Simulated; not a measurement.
# P4Rh4Os2, r2SCAN: a self-consistent calculation at fixed positions

Program: an electronic-structure code (development build), plane waves with its own PAW datasets. The cell is disordered. It was generated, and needn't be a real material.

## Input

Lengths are in Å, energies in eV and positions fractional. Keys for the starting density, mixing and convergence are left out.

```yaml
crystal:
  lattice:
    - [5.620685, 0.224634, -0.023012]
    - [-0.441331, 5.056415, -0.06274]
    - [0.682937, 1.004519, 4.758245]
  atoms:
    - { symbol: P, position: [0.449296, 0.011124, 0.522644] }
    - { symbol: P, position: [0.538579, 0.636157, 0.404919] }
    - { symbol: P, position: [0.369693, 0.207151, 0.103273] }
    - { symbol: P, position: [0.197355, 0.441372, 0.385386] }
    - { symbol: Rh, position: [0.6925, 0.305817, 0.729366] }
    - { symbol: Rh, position: [0.841687, 0.225285, 0.234118] }
    - { symbol: Rh, position: [0.925306, 0.760223, 0.490832] }
    - { symbol: Rh, position: [0.100719, 0.117347, 0.798736] }
    - { symbol: Os, position: [0.584509, 0.740295, 0.90886] }
    - { symbol: Os, position: [0.131594, 0.605707, 0.92235] }
kpoints:
  mp_grid: { grid: [3, 4, 4], shift: [0.0, 0.0, 0.5] }
magnetization:
  spin_polarized: false
scf:
  occupations: { method: fermi_dirac }
  lower_state_search: "off"
hamiltonian:
  pseudopotentials: { kind: paw }
  xc: r2scan
basis:
  ecutwfc: 500
```

## Result

- Free energy: -51489.7682 eV per cell, -5148.9768 eV per atom (its zero depends on the PAW datasets)
- Energy extrapolated to zero smearing: -51489.6380 eV per cell
- Valence electrons: 120
- k-points at the start of the run: 24
- Spin: not polarised

Electrons near each atom are the smooth valence density's integral over a sphere (radii in Å: P 1.39, Rh 1.40, Os 1.40). The spheres may overlap, only waves up to 11 Å⁻¹ are summed, and the values aren't ionic charges.

| Atom | Electrons |
|---|---|
| P 1 | 5.41 |
| P 2 | 5.48 |
| P 3 | 5.22 |
| P 4 | 5.59 |
| Rh 5 | 16.75 |
| Rh 6 | 16.54 |
| Rh 7 | 16.62 |
| Rh 8 | 16.74 |
| Os 9 | 15.06 |
| Os 10 | 15.06 |

Long-wave Fourier components of the smooth valence density, as its integral over the cell times exp(-iG·r), in electrons:

| h k l | d, Å | Re | Im |
|---|---|---|---|
| 1 0 0 | 5.552 | 16.9 | 14.5 |
| 0 1 0 | 4.979 | -3.29 | -4.16 |
| 0 0 1 | 4.773 | 5.75 | 19.6 |
| 1 0 1 | 3.932 | -1.09 | -12.8 |
| 1 -1 0 | 3.853 | -3.58 | 2.65 |
| 0 1 1 | 3.825 | -6.38 | -1.50 |
| 1 1 0 | 3.576 | 10.4 | -4.24 |
| 1 0 -1 | 3.371 | -10.2 | -7.26 |
| 1 1 1 | 3.252 | 8.39 | -9.72 |
| 0 1 -1 | 3.161 | -2.39 | -2.27 |
| 1 -1 -1 | 3.057 | -13.4 | 9.59 |
| 1 -1 1 | 2.943 | 4.03 | 22.6 |
| 2 0 0 | 2.776 | 1.90 | -13.8 |
| 1 1 -1 | 2.586 | -4.85 | -11.0 |

This state isn't known to be the ground state.
